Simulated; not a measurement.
# Sb2Br2, PBE: a self-consistent calculation at fixed positions

Program: an electronic-structure code (development build), plane waves with its own PAW datasets. The cell is a known structure type with other elements put in, then strained and with its atoms displaced. It was generated, and needn't be a real material.

## Input

Lengths are in Å, energies in eV and positions fractional. Keys for the starting density, mixing and convergence are left out.

```yaml
crystal:
  lattice:
    - [4.583621, 0.0032, 0.011528]
    - [2.287513, -5.960673, -0.060965]
    - [-0.011916, -0.051354, -4.565813]
  atoms:
    - { symbol: Sb, position: [0.399898, 0.207811, 0.739576] }
    - { symbol: Sb, position: [0.592682, 0.797142, 0.24826] }
    - { symbol: Br, position: [0.151555, 0.706527, 0.749794] }
    - { symbol: Br, position: [0.855502, 0.299003, 0.253132] }
kpoints:
  mp_grid: { grid: [4, 3, 4], shift: [0.5, 0.0, 0.5] }
magnetization:
  spin_polarized: false
scf:
  occupations: { method: fermi_dirac }
  lower_state_search: "off"
hamiltonian:
  pseudopotentials: { kind: paw }
  xc: pbe
basis:
  ecutwfc: 420
```

## Result

- Free energy: -18534.7435 eV per cell, -4633.6859 eV per atom (its zero depends on the PAW datasets)
- Energy extrapolated to zero smearing: -18534.6754 eV per cell
- Valence electrons: 44
- k-points at the start of the run: 24
- Spin: not polarised

Electrons near each atom are the smooth valence density's integral over a sphere (radii in Å: Sb 1.40, Br 1.40). The spheres may overlap, only waves up to 11 Å⁻¹ are summed, and the values aren't ionic charges.

| Atom | Electrons |
|---|---|
| Sb 1 | 12.78 |
| Sb 2 | 12.78 |
| Br 3 | 5.97 |
| Br 4 | 5.97 |

Long-wave Fourier components of the smooth valence density, as its integral over the cell times exp(-iG·r), in electrons:

| h k l | d, Å | Re | Im |
|---|---|---|---|
| 0 1 0 | 5.961 | 3.88 | -0.05 |
| 0 0 1 | 4.565 | -0.72 | -0.02 |
| 1 0 0 | 4.280 | -12.9 | -0.54 |
| 1 1 0 | 4.276 | -11.9 | -0.34 |
| 0 1 1 | 3.664 | 11.9 | 0.63 |
| 0 1 -1 | 3.586 | -12.1 | 0.98 |
| 1 0 -1 | 3.143 | -14.9 | 0.21 |
| 1 1 1 | 3.126 | -16.0 | -0.27 |
| 1 1 -1 | 3.116 | 16.6 | -0.51 |
| 1 0 1 | 3.103 | 15.4 | 0.50 |
| 1 -1 0 | 3.005 | 0.22 | 0.25 |
| 1 2 0 | 3.001 | 1.54 | 0.26 |
| 0 2 0 | 2.981 | -19.4 | 0.62 |
| 1 -1 -1 | 2.534 | -15.7 | -0.02 |

This state isn't known to be the ground state.
